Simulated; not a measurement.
# Cd3Cu, r2SCAN: a self-consistent calculation at fixed positions

Program: an electronic-structure code (development build), plane waves with its own PAW datasets. The cell is a known structure type with other elements put in, then strained and with its atoms displaced. It was generated, and needn't be a real material.

## Input

Lengths are in Å, energies in eV and positions fractional. Keys for the starting density, mixing and convergence are left out.

```yaml
crystal:
  lattice:
    - [4.360735, 0.021573, 0.12004]
    - [0.021573, 4.452223, 0.104351]
    - [0.117101, 0.101796, 4.173368]
  atoms:
    - { symbol: Cd, position: [0.999299, 0.499105, 0.514561] }
    - { symbol: Cd, position: [0.484976, 0.006457, 0.521714] }
    - { symbol: Cd, position: [0.497105, 0.502048, 0.995135] }
    - { symbol: Cu, position: [0.017977, 0.001611, 0.00771] }
kpoints:
  mp_grid: { grid: [4, 4, 4], shift: [0.0, 0.0, 0.0] }
magnetization:
  spin_polarized: true
  magnetic_field: 10.46
scf:
  occupations: { method: gaussian, width: 0.1243 }
hamiltonian:
  pseudopotentials: { kind: paw }
  xc: r2scan
basis:
  ecutwfc: 500
```

## Result

- Free energy: -31435.1925 eV per cell, -7858.7981 eV per atom (its zero depends on the PAW datasets)
- Energy extrapolated to zero smearing: -31435.1873 eV per cell
- Valence electrons: 79
- k-points at the start of the run: 36
- Spin: collinear, with every site's spin moment under 0.01 μB

Electrons near each atom are the smooth valence density's integral over a sphere (radii in Å: Cd 1.40, Cu 1.40). The spheres may overlap, only waves up to 11 Å⁻¹ are summed, and the values aren't ionic charges.

| Atom | Electrons |
|---|---|
| Cd 1 | 18.74 |
| Cd 2 | 18.74 |
| Cd 3 | 18.75 |
| Cu 4 | 18.21 |

Long-wave Fourier components of the smooth valence density, as its integral over the cell times exp(-iG·r), in electrons:

| h k l | d, Å | Re | Im |
|---|---|---|---|
| 0 1 0 | 4.448 | 0.26 | -0.72 |
| 1 0 0 | 4.356 | 0.28 | -3.64 |
| 0 0 1 | 4.165 | 0.58 | 3.35 |
| 1 1 0 | 3.124 | 0.94 | -2.65 |
| 0 1 1 | 3.115 | 1.18 | 0.14 |
| 1 -1 0 | 3.100 | 1.09 | -2.94 |
| 1 0 1 | 3.097 | 0.91 | -2.44 |
| 0 1 -1 | 2.971 | 1.15 | 1.15 |
| 1 0 -1 | 2.930 | 0.87 | 0.99 |
| 1 1 1 | 2.592 | 49.4 | -3.86 |
| 1 -1 1 | 2.494 | 47.9 | -2.37 |
| 1 -1 -1 | 2.479 | 47.4 | 3.42 |
| 1 1 -1 | 2.416 | 46.6 | 2.02 |
| 0 2 0 | 2.224 | 43.6 | -1.25 |

This state isn't known to be the ground state.
